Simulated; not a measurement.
# Br10Cu4Ag2, r2SCAN: a self-consistent calculation at fixed positions

Program: an electronic-structure code (development build), plane waves with its own PAW datasets. The cell is a known structure type with other elements put in, then strained and with its atoms displaced. It was generated, and needn't be a real material.

## Input

Lengths are in Å, energies in eV and positions fractional. Keys for the starting density, mixing and convergence are left out.

```yaml
crystal:
  lattice:
    - [0.037328, 6.630261, 0.001425]
    - [7.939312, -3.270946, -0.028958]
    - [0.816099, 0.002778, -7.482575]
  atoms:
    - { symbol: Br, position: [0.45041, 0.188564, 0.601446] }
    - { symbol: Br, position: [0.310451, 0.820026, 0.883682] }
    - { symbol: Br, position: [0.587396, 0.856425, 0.432788] }
    - { symbol: Br, position: [0.701371, 0.148893, 0.088503] }
    - { symbol: Cu, position: [0.354988, 0.234738, 0.95908] }
    - { symbol: Cu, position: [0.15545, 0.801029, 0.584992] }
    - { symbol: Cu, position: [0.664208, 0.804376, 0.06431] }
    - { symbol: Cu, position: [0.895872, 0.222945, 0.403353] }
    - { symbol: Ag, position: [0.511172, 0.508459, 0.514742] }
    - { symbol: Ag, position: [0.024931, 0.486727, 0.99898] }
    - { symbol: Br, position: [0.090205, 0.397835, 0.660578] }
    - { symbol: Br, position: [0.710952, 0.534698, 0.829148] }
    - { symbol: Br, position: [0.865498, 0.546813, 0.304061] }
    - { symbol: Br, position: [0.324534, 0.418938, 0.17114] }
    - { symbol: Br, position: [0.094993, 0.035225, 0.245303] }
    - { symbol: Br, position: [0.910076, 0.002944, 0.745854] }
kpoints:
  mp_grid: { grid: [3, 3, 3], shift: [0.5, 0.5, 0.5] }
magnetization:
  spin_polarized: false
scf:
  occupations: { method: gaussian, width: 0.0938 }
  lower_state_search: "off"
hamiltonian:
  pseudopotentials: { kind: paw }
  xc: r2scan
basis:
  ecutwfc: 500
```

## Result

- Free energy: -69661.7933 eV per cell, -4353.8621 eV per atom (its zero depends on the PAW datasets)
- Energy extrapolated to zero smearing: -69661.7344 eV per cell
- Valence electrons: 184
- k-points at the start of the run: 14
- Spin: not polarised

Electrons near each atom are the smooth valence density's integral over a sphere (radii in Å: Br 1.40, Cu 1.40, Ag 1.40). The spheres may overlap, only waves up to 11 Å⁻¹ are summed, and the values aren't ionic charges.

| Atom | Electrons |
|---|---|
| Br 1 | 6.02 |
| Br 2 | 6.05 |
| Br 3 | 5.98 |
| Br 4 | 6.02 |
| Cu 5 | 18.02 |
| Cu 6 | 17.88 |
| Cu 7 | 17.81 |
| Cu 8 | 17.94 |
| Ag 9 | 17.91 |
| Ag 10 | 17.97 |
| Br 11 | 6.06 |
| Br 12 | 6.08 |
| Br 13 | 6.05 |
| Br 14 | 6.13 |
| Br 15 | 6.00 |
| Br 16 | 5.96 |

Long-wave Fourier components of the smooth valence density, as its integral over the cell times exp(-iG·r), in electrons:

| h k l | d, Å | Re | Im |
|---|---|---|---|
| 0 1 0 | 7.908 | -16.3 | -7.48 |
| 0 0 1 | 7.480 | 3.56 | -0.45 |
| 1 0 0 | 6.139 | 3.86 | -1.24 |
| 1 -1 0 | 6.090 | 6.24 | 7.57 |
| 0 1 1 | 5.766 | -9.66 | -5.30 |
| 0 1 -1 | 5.154 | 7.19 | -1.57 |
| 1 0 1 | 4.849 | 16.3 | -3.43 |
| 1 -1 -1 | 4.827 | -19.4 | 5.71 |
| 1 0 -1 | 4.648 | -26.8 | 3.61 |
| 1 -1 1 | 4.625 | 26.3 | -0.06 |
| 1 1 0 | 4.149 | -4.84 | -3.30 |
| 1 -2 0 | 4.104 | -2.37 | 7.62 |
| 0 2 0 | 3.954 | -16.1 | 14.1 |
| 1 1 1 | 3.771 | -75.5 | 19.9 |

This state isn't known to be the ground state.
